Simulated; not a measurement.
# TaKRb2F6, PBE: a self-consistent calculation at fixed positions

Program: an electronic-structure code (development build), plane waves with its own PAW datasets. The cell is a known structure type with other elements put in, then strained and with its atoms displaced. It was generated, and needn't be a real material.

## Input

Lengths are in Å, energies in eV and positions fractional. Keys for the starting density, mixing and convergence are left out.

```yaml
crystal:
  lattice:
    - [0.014496, 4.516059, 4.493969]
    - [4.191309, 0.157949, 4.350516]
    - [4.231276, 4.412572, 0.117983]
  atoms:
    - { symbol: Ta, position: [0.02482, 0.964083, 0.036819] }
    - { symbol: K, position: [0.46989, 0.560939, 0.511904] }
    - { symbol: Rb, position: [0.234221, 0.249512, 0.279958] }
    - { symbol: Rb, position: [0.75101, 0.821219, 0.708644] }
    - { symbol: F, position: [0.774561, 0.22698, 0.223123] }
    - { symbol: F, position: [0.247722, 0.748574, 0.230576] }
    - { symbol: F, position: [0.232973, 0.762209, 0.78062] }
    - { symbol: F, position: [0.796551, 0.229383, 0.778192] }
    - { symbol: F, position: [0.220879, 0.194938, 0.776552] }
    - { symbol: F, position: [0.780649, 0.780313, 0.26226] }
kpoints:
  mp_grid: { grid: [4, 4, 4], shift: [0.0, 0.0, 0.5] }
magnetization:
  spin_polarized: false
scf:
  occupations: { method: fermi_dirac }
  lower_state_search: "off"
hamiltonian:
  pseudopotentials: { kind: paw }
  xc: pbe
basis:
  ecutwfc: 420
```

## Result

- Free energy: -22860.9410 eV per cell, -2286.0941 eV per atom (its zero depends on the PAW datasets)
- Energy extrapolated to zero smearing: -22860.7837 eV per cell
- Valence electrons: 82
- k-points at the start of the run: 32
- Spin: not polarised

Electrons near each atom are the smooth valence density's integral over a sphere (radii in Å: Ta 1.40, K 1.40, Rb 1.40, F 0.96). The spheres may overlap, only waves up to 11 Å⁻¹ are summed, and the values aren't ionic charges.

| Atom | Electrons |
|---|---|
| Ta 1 | 12.65 |
| K 2 | 8.23 |
| Rb 3 | 7.49 |
| Rb 4 | 7.50 |
| F 5 | 6.79 |
| F 6 | 6.85 |
| F 7 | 6.84 |
| F 8 | 6.72 |
| F 9 | 6.81 |
| F 10 | 6.82 |

Long-wave Fourier components of the smooth valence density, as its integral over the cell times exp(-iG·r), in electrons:

| h k l | d, Å | Re | Im |
|---|---|---|---|
| 1 1 1 | 5.089 | 12.5 | -0.11 |
| 1 0 0 | 5.066 | 9.52 | -3.05 |
| 0 0 1 | 4.915 | 4.37 | -1.91 |
| 0 1 0 | 4.854 | 11.3 | 4.37 |
| 1 0 1 | 4.379 | 16.3 | -3.66 |
| 1 1 0 | 4.357 | 18.1 | -0.21 |
| 0 1 1 | 4.204 | 15.8 | -1.03 |
| 2 1 1 | 3.186 | 12.7 | -0.77 |
| 1 1 2 | 3.052 | 8.88 | -5.49 |
| 1 0 -1 | 3.035 | 9.62 | -0.45 |
| 1 2 1 | 3.015 | 9.77 | -6.44 |
| 1 -1 0 | 3.013 | 8.18 | 4.39 |
| 0 1 -1 | 3.000 | 7.99 | -3.16 |
| 2 1 2 | 2.682 | 1.89 | -1.95 |

This state isn't known to be the ground state.
